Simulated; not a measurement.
# F6K2Zr, r2SCAN: a self-consistent calculation at fixed positions

Program: an electronic-structure code (development build), plane waves with its own PAW datasets. The cell is a known structure type with other elements put in, then strained and with its atoms displaced. It was generated, and needn't be a real material.

## Input

Lengths are in Å, energies in eV and positions fractional. Keys for the starting density, mixing and convergence are left out.

```yaml
crystal:
  lattice:
    - [5.980303, 0.09803, -0.108523]
    - [-2.905255, 5.126746, 0.110867]
    - [-0.084916, 0.051144, 4.741351]
  atoms:
    - { symbol: F, position: [0.182471, 0.840908, 0.22298] }
    - { symbol: F, position: [0.165464, 0.335821, 0.197836] }
    - { symbol: F, position: [0.675881, 0.836361, 0.210728] }
    - { symbol: F, position: [0.820512, 0.154688, 0.786788] }
    - { symbol: F, position: [0.335301, 0.169754, 0.803249] }
    - { symbol: F, position: [0.83701, 0.666253, 0.786422] }
    - { symbol: K, position: [0.330678, 0.666905, 0.690262] }
    - { symbol: K, position: [0.677591, 0.347305, 0.303644] }
    - { symbol: Zr, position: [0.992974, 0.001395, 0.005143] }
kpoints:
  mp_grid: { grid: [4, 4, 4], shift: [0.5, 0.5, 0.0] }
magnetization:
  spin_polarized: false
scf:
  occupations: { method: fermi_dirac }
  lower_state_search: "off"
hamiltonian:
  pseudopotentials: { kind: paw }
  xc: r2scan
basis:
  ecutwfc: 500
```

## Result

- Free energy: -12153.6897 eV per cell, -1350.4100 eV per atom (its zero depends on the PAW datasets)
- Energy extrapolated to zero smearing: -12153.6897 eV per cell
- Valence electrons: 72
- k-points at the start of the run: 32
- Spin: not polarised

Electrons near each atom are the smooth valence density's integral over a sphere (radii in Å: F 0.96, K 1.40, Zr 1.40). The spheres may overlap, only waves up to 11 Å⁻¹ are summed, and the values aren't ionic charges.

| Atom | Electrons |
|---|---|
| F 1 | 6.76 |
| F 2 | 6.77 |
| F 3 | 6.78 |
| F 4 | 6.79 |
| F 5 | 6.75 |
| F 6 | 6.75 |
| K 7 | 7.80 |
| K 8 | 7.79 |
| Zr 9 | 10.67 |

Long-wave Fourier components of the smooth valence density, as its integral over the cell times exp(-iG·r), in electrons:

| h k l | d, Å | Re | Im |
|---|---|---|---|
| 1 0 0 | 5.250 | 8.20 | 0.62 |
| 0 1 0 | 5.173 | 8.34 | 0.29 |
| 1 -1 0 | 5.101 | 7.89 | 0.29 |
| 0 0 1 | 4.738 | 13.5 | -0.40 |
| 1 0 -1 | 3.554 | 10.6 | 0.38 |
| 1 -1 -1 | 3.547 | 10.4 | 0.81 |
| 0 1 1 | 3.534 | 11.0 | -1.53 |
| 1 0 1 | 3.482 | 8.63 | -0.64 |
| 0 1 -1 | 3.455 | 9.35 | -1.58 |
| 1 -1 1 | 3.400 | 11.2 | 0.37 |
| 1 1 0 | 3.031 | 4.70 | 0.31 |
| 2 -1 0 | 2.987 | 4.81 | 1.32 |
| 1 -2 0 | 2.945 | 4.61 | 1.37 |
| 2 0 0 | 2.625 | -17.1 | 1.31 |

This state isn't known to be the ground state.
